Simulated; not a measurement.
# Cr4O6, r2SCAN: a self-consistent calculation at fixed positions

Program: an electronic-structure code (development build), plane waves with its own PAW datasets. The cell matches entry 9014432 of the Crystallography Open Database, at 1.011 times its volume per atom.

## Input

Lengths are in Å, energies in eV and positions fractional. Keys for the starting density, mixing and convergence are left out.

```yaml
crystal:
  lattice:
    - [2.441242, 4.228355, 0.0]
    - [-2.441242, 4.228355, 0.0]
    - [0.0, -2.818904, 4.468129]
  atoms:
    - { symbol: Cr, position: [0.3472, 0.3472, 0.0416], spin: 3.0 }
    - { symbol: Cr, position: [0.1528, 0.1528, 0.4584], spin: 3.0 }
    - { symbol: Cr, position: [0.6528, 0.6528, 0.9584], spin: 3.0 }
    - { symbol: Cr, position: [0.8472, 0.8472, 0.5416], spin: 3.0 }
    - { symbol: O, position: [0.5586, 0.9414, 0.75] }
    - { symbol: O, position: [0.25, 0.5586, 0.75] }
    - { symbol: O, position: [0.9414, 0.25, 0.75] }
    - { symbol: O, position: [0.4414, 0.0586, 0.25] }
    - { symbol: O, position: [0.75, 0.4414, 0.25] }
    - { symbol: O, position: [0.0586, 0.75, 0.25] }
kpoints:
  mp_grid: { grid: [5, 5, 4], shift: [0.0, 0.0, 0.0] }
magnetization:
  spin_polarized: true
scf:
  occupations: { method: tetrahedron }
hamiltonian:
  pseudopotentials: { kind: paw }
  xc: r2scan
basis:
  ecutwfc: 500
```

## Result

- Free energy: -16950.9748 eV per cell, -1695.0975 eV per atom (its zero depends on the PAW datasets)
- Valence electrons: 92
- k-points at the start of the run: 51 (the crystal's symmetry wasn't imposed)
- Spin: collinear
- Total spin moment of the cell: about 0.0 μB

Electrons near each atom are the smooth valence density's integral over a sphere (radii in Å: Cr 1.40, O 0.95). The spheres may overlap, only waves up to 11 Å⁻¹ are summed, and the values aren't ionic charges. The spin moments are the program's own, from other spheres that don't overlap.

| Atom | Electrons | Spin moment, μB |
|---|---|---|
| Cr 1 | 14.36 | -2.30 |
| Cr 2 | 14.36 | 2.30 |
| Cr 3 | 14.36 | 2.30 |
| Cr 4 | 14.36 | -2.30 |
| O 5 | 5.86 | 0.00 |
| O 6 | 5.86 | 0.00 |
| O 7 | 5.86 | 0.00 |
| O 8 | 5.86 | 0.00 |
| O 9 | 5.86 | 0.00 |
| O 10 | 5.86 | 0.00 |

Long-wave Fourier components of the smooth valence density, as its integral over the cell times exp(-iG·r), in electrons:

| h k l | d, Å | Re | Im |
|---|---|---|---|
| 0 1 -1 | 3.576 | -16.8 | 0.00 |
| 1 0 -1 | 3.576 | -16.8 | 0.00 |
| 1 1 0 | 3.576 | -16.8 | 0.00 |
| 1 1 -2 | 2.626 | -23.6 | 0.00 |
| 0 1 1 | 2.626 | -23.6 | 0.00 |
| 1 0 1 | 2.626 | -23.6 | 0.00 |
| 1 -1 0 | 2.441 | 20.8 | 0.00 |
| 1 2 -1 | 2.441 | 20.8 | 0.00 |
| 2 1 -1 | 2.441 | 20.8 | 0.00 |
| 0 0 2 | 2.234 | 4.69 | 0.00 |
| 1 2 -2 | 2.142 | 17.0 | 0.00 |
| 2 1 -2 | 2.142 | -17.0 | 0.00 |
| 1 -1 1 | 2.142 | -17.0 | 0.00 |
| 1 -1 -1 | 2.142 | 17.0 | 0.00 |

This state isn't known to be the ground state.
